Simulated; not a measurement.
# S8PbTi6, a composed functional: a self-consistent calculation at fixed positions

Program: an electronic-structure code (development build), plane waves with its own PAW datasets. The cell is a known structure type with other elements put in, at an estimated volume. It was generated, and needn't be a real material.

## Input

Lengths are in Å, energies in eV and positions fractional. Keys for the starting density, mixing and convergence are left out.

```yaml
crystal:
  lattice:
    - [4.60418107, 2.65822095, 3.81829658]
    - [-4.60418107, 2.65822095, 3.81829658]
    - [0.0, -5.31645199, 3.81829658]
  atoms:
    - { symbol: S, position: [0.243, 0.243, 0.243] }
    - { symbol: S, position: [0.757, 0.757, 0.757] }
    - { symbol: S, position: [0.3827, 0.1233, 0.7435] }
    - { symbol: S, position: [0.7435, 0.3827, 0.1233] }
    - { symbol: S, position: [0.1233, 0.7435, 0.3827] }
    - { symbol: S, position: [0.6173, 0.8767, 0.2565] }
    - { symbol: S, position: [0.2565, 0.6173, 0.8767] }
    - { symbol: S, position: [0.8767, 0.2565, 0.6173] }
    - { symbol: Pb, position: [0.0, 0.0, 0.0] }
    - { symbol: Ti, position: [0.228, 0.4144, 0.5627] }
    - { symbol: Ti, position: [0.5627, 0.228, 0.4144] }
    - { symbol: Ti, position: [0.4144, 0.5627, 0.228] }
    - { symbol: Ti, position: [0.772, 0.5856, 0.4373] }
    - { symbol: Ti, position: [0.4373, 0.772, 0.5856] }
    - { symbol: Ti, position: [0.5856, 0.4373, 0.772] }
kpoints:
  mp_grid: { grid: [3, 3, 3], shift: [0.0, 0.0, 0.0] }
magnetization:
  spin_polarized: false
scf:
  occupations: { method: methfessel_paxton, width: 0.0428 }
  lower_state_search: "off"
hamiltonian:
  pseudopotentials: { kind: paw }
  xc: { exchange: { rpbe: 0.36, rpw86: 0.64 }, correlation: pbe }
basis:
  ecutwfc: 420
```

## Result

- Free energy: -34368.3226 eV per cell, -2291.2215 eV per atom (its zero depends on the PAW datasets)
- Energy extrapolated to zero smearing: -34368.3231 eV per cell
- Valence electrons: 134
- k-points at the start of the run: 6
- Spin: not polarised

Electrons near each atom are the smooth valence density's integral over a sphere (radii in Å: S 1.32, Pb 1.40, Ti 1.40). The spheres may overlap, only waves up to 11 Å⁻¹ are summed, and the values aren't ionic charges.

| Atom | Electrons |
|---|---|
| S 1 | 5.52 |
| S 2 | 5.52 |
| S 3 | 5.46 |
| S 4 | 5.46 |
| S 5 | 5.46 |
| S 6 | 5.46 |
| S 7 | 5.46 |
| S 8 | 5.46 |
| Pb 9 | 11.82 |
| Ti 10 | 11.23 |
| Ti 11 | 11.23 |
| Ti 12 | 11.23 |
| Ti 13 | 11.23 |
| Ti 14 | 11.23 |
| Ti 15 | 11.23 |

Long-wave Fourier components of the smooth valence density, as its integral over the cell times exp(-iG·r), in electrons:

| h k l | d, Å | Re | Im |
|---|---|---|---|
| 1 0 0 | 6.545 | -23.2 | 0.00 |
| 0 0 1 | 6.545 | -23.2 | 0.00 |
| 0 1 0 | 6.545 | -23.2 | 0.00 |
| 0 1 1 | 4.652 | 16.7 | 0.00 |
| 1 0 1 | 4.652 | 16.7 | 0.00 |
| 1 1 0 | 4.652 | 16.7 | 0.00 |
| 0 1 -1 | 4.604 | 15.8 | 0.00 |
| 1 0 -1 | 4.604 | 15.8 | 0.00 |
| 1 -1 0 | 4.604 | 15.8 | 0.00 |
| 1 1 1 | 3.818 | 22.3 | 0.00 |
| 1 1 -1 | 3.766 | 12.3 | 0.00 |
| 1 -1 1 | 3.766 | 12.3 | 0.00 |
| 1 -1 -1 | 3.766 | 12.3 | 0.00 |
| 2 0 0 | 3.272 | 0.28 | 0.00 |

This state isn't known to be the ground state.
